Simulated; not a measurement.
# KGa2Se4O6EuTbBa2, PBE: a self-consistent calculation at fixed positions

Program: an electronic-structure code (development build), plane waves with its own PAW datasets. The cell is a stack of two films. It was generated, and needn't be a real material.

## Input

Lengths are in Å, energies in eV and positions fractional. Keys for the starting density, mixing and convergence are left out.

```yaml
crystal:
  lattice:
    - [6.756394, 0.000318, -0.001906]
    - [-2.82673, 5.457634, 0.001417]
    - [-0.00319, 0.001283, 11.303058]
  atoms:
    - { symbol: K, position: [0.066631, 0.94145, 0.039235] }
    - { symbol: Ga, position: [0.675022, 0.228296, 0.155815] }
    - { symbol: Ga, position: [0.268414, 0.53319, 0.278833] }
    - { symbol: Se, position: [0.381612, 0.358431, 0.101369] }
    - { symbol: Se, position: [0.149359, 0.228207, 0.471379] }
    - { symbol: Se, position: [0.582303, 0.915799, 0.343435] }
    - { symbol: Se, position: [0.985572, 0.633512, 0.247397] }
    - { symbol: O, position: [0.03302, 0.187695, 0.590602] }
    - { symbol: O, position: [0.867682, 0.852511, 0.796483] }
    - { symbol: O, position: [0.375363, 0.861418, 0.79609] }
    - { symbol: O, position: [0.523441, 0.180701, 0.585509] }
    - { symbol: O, position: [0.02829, 0.668446, 0.586308] }
    - { symbol: O, position: [0.38391, 0.338561, 0.805279] }
    - { symbol: Eu, position: [0.536014, 0.679545, 0.905494] }
    - { symbol: Tb, position: [0.204782, 0.021804, 0.695447] }
    - { symbol: Ba, position: [0.535501, 0.662755, 0.592118] }
    - { symbol: Ba, position: [0.868291, 0.346776, 0.795143] }
kpoints:
  mp_grid: { grid: [3, 4, 2], shift: [0.5, 0.0, 0.5] }
magnetization:
  spin_polarized: false
scf:
  occupations: { method: fermi_dirac }
  lower_state_search: "off"
hamiltonian:
  pseudopotentials: { kind: paw }
  xc: pbe
basis:
  ecutwfc: 420
```

## Result

- Free energy: -64989.4955 eV per cell, -3822.9115 eV per atom (its zero depends on the PAW datasets)
- Energy extrapolated to zero smearing: -64988.6666 eV per cell
- Valence electrons: 191
- k-points at the start of the run: 12
- Spin: not polarised

Electrons near each atom are the smooth valence density's integral over a sphere (radii in Å: K 1.40, Ga 1.40, Se 1.40, O 0.95, Eu 1.40, Tb 1.40, Ba 1.40). The spheres may overlap, only waves up to 11 Å⁻¹ are summed, and the values aren't ionic charges.

| Atom | Electrons |
|---|---|
| K 1 | 7.98 |
| Ga 2 | 11.76 |
| Ga 3 | 12.04 |
| Se 4 | 15.15 |
| Se 5 | 16.24 |
| Se 6 | 14.91 |
| Se 7 | 15.01 |
| O 8 | 5.99 |
| O 9 | 5.56 |
| O 10 | 5.59 |
| O 11 | 5.42 |
| O 12 | 5.41 |
| O 13 | 5.61 |
| Eu 14 | 14.89 |
| Tb 15 | 17.14 |
| Ba 16 | 7.35 |
| Ba 17 | 7.29 |

Long-wave Fourier components of the smooth valence density, as its integral over the cell times exp(-iG·r), in electrons:

| h k l | d, Å | Re | Im |
|---|---|---|---|
| 0 0 1 | 11.303 | -5.84 | 0.67 |
| 1 0 0 | 6.000 | -10.7 | -27.5 |
| 0 0 2 | 5.652 | -27.4 | -11.1 |
| 1 -1 0 | 5.483 | 18.8 | 3.77 |
| 0 1 0 | 5.458 | 1.16 | -4.05 |
| 1 0 -1 | 5.300 | -24.4 | 10.9 |
| 1 0 1 | 5.298 | -10.4 | 12.8 |
| 1 -1 -1 | 4.934 | -6.88 | -32.6 |
| 1 -1 1 | 4.932 | 19.5 | 12.1 |
| 0 1 1 | 4.915 | -17.6 | 29.0 |
| 0 1 -1 | 4.914 | -12.0 | -15.8 |
| 1 0 -2 | 4.115 | 6.84 | 10.5 |
| 1 0 2 | 4.113 | -14.2 | -13.0 |
| 1 -1 -2 | 3.936 | 69.9 | 15.4 |

This state isn't known to be the ground state.
